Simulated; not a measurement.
# RuSc, PBE: a self-consistent calculation at fixed positions

Program: an electronic-structure code (development build), plane waves with its own PAW datasets. The cell is a known structure type with other elements put in, then strained and with its atoms displaced. It was generated, and needn't be a real material.

## Input

Lengths are in Å, energies in eV and positions fractional. Keys for the starting density, mixing and convergence are left out.

```yaml
crystal:
  lattice:
    - [3.329614, -0.04277, -0.065749]
    - [-0.04277, 3.36822, -0.02399]
    - [-0.065749, -0.02399, 3.300236]
  atoms:
    - { symbol: Ru, position: [0.564149, 0.721402, 0.626845] }
    - { symbol: Sc, position: [0.04082, 0.157691, 0.033312] }
kpoints:
  mp_grid: { grid: [5, 5, 6], shift: [0.0, 0.5, 0.0] }
magnetization:
  spin_polarized: false
scf:
  occupations: { method: fermi_dirac }
  lower_state_search: "off"
hamiltonian:
  pseudopotentials: { kind: paw }
  xc: pbe
basis:
  ecutwfc: 420
```

## Result

- Free energy: -8015.1290 eV per cell, -4007.5645 eV per atom (its zero depends on the PAW datasets)
- Energy extrapolated to zero smearing: -8015.0947 eV per cell
- Valence electrons: 27
- k-points at the start of the run: 76
- Spin: not polarised

Electrons near each atom are the smooth valence density's integral over a sphere (radii in Å: Ru 1.40, Sc 1.40). The spheres may overlap, only waves up to 11 Å⁻¹ are summed, and the values aren't ionic charges.

| Atom | Electrons |
|---|---|
| Ru 1 | 15.06 |
| Sc 2 | 9.75 |

Long-wave Fourier components of the smooth valence density, as its integral over the cell times exp(-iG·r), in electrons:

| h k l | d, Å | Re | Im |
|---|---|---|---|
| 0 1 0 | 3.367 | 1.94 | 4.72 |
| 1 0 0 | 3.327 | -3.06 | 2.42 |
| 0 0 1 | 3.298 | -0.61 | 6.13 |
| 1 -1 0 | 2.398 | 7.93 | 9.72 |
| 1 0 -1 | 2.390 | 12.0 | 2.65 |
| 0 1 -1 | 2.374 | 9.77 | -7.73 |
| 0 1 1 | 2.338 | -2.44 | -10.5 |
| 1 1 0 | 2.336 | -0.06 | -11.8 |
| 1 0 1 | 2.297 | 6.88 | -8.80 |
| 1 -1 -1 | 1.956 | 3.50 | -2.21 |
| 1 1 -1 | 1.942 | -0.98 | 1.23 |
| 1 -1 1 | 1.923 | -1.94 | 0.92 |
| 1 1 1 | 1.873 | 4.75 | -1.00 |
| 0 2 0 | 1.684 | -5.06 | -4.25 |

This state isn't known to be the ground state.
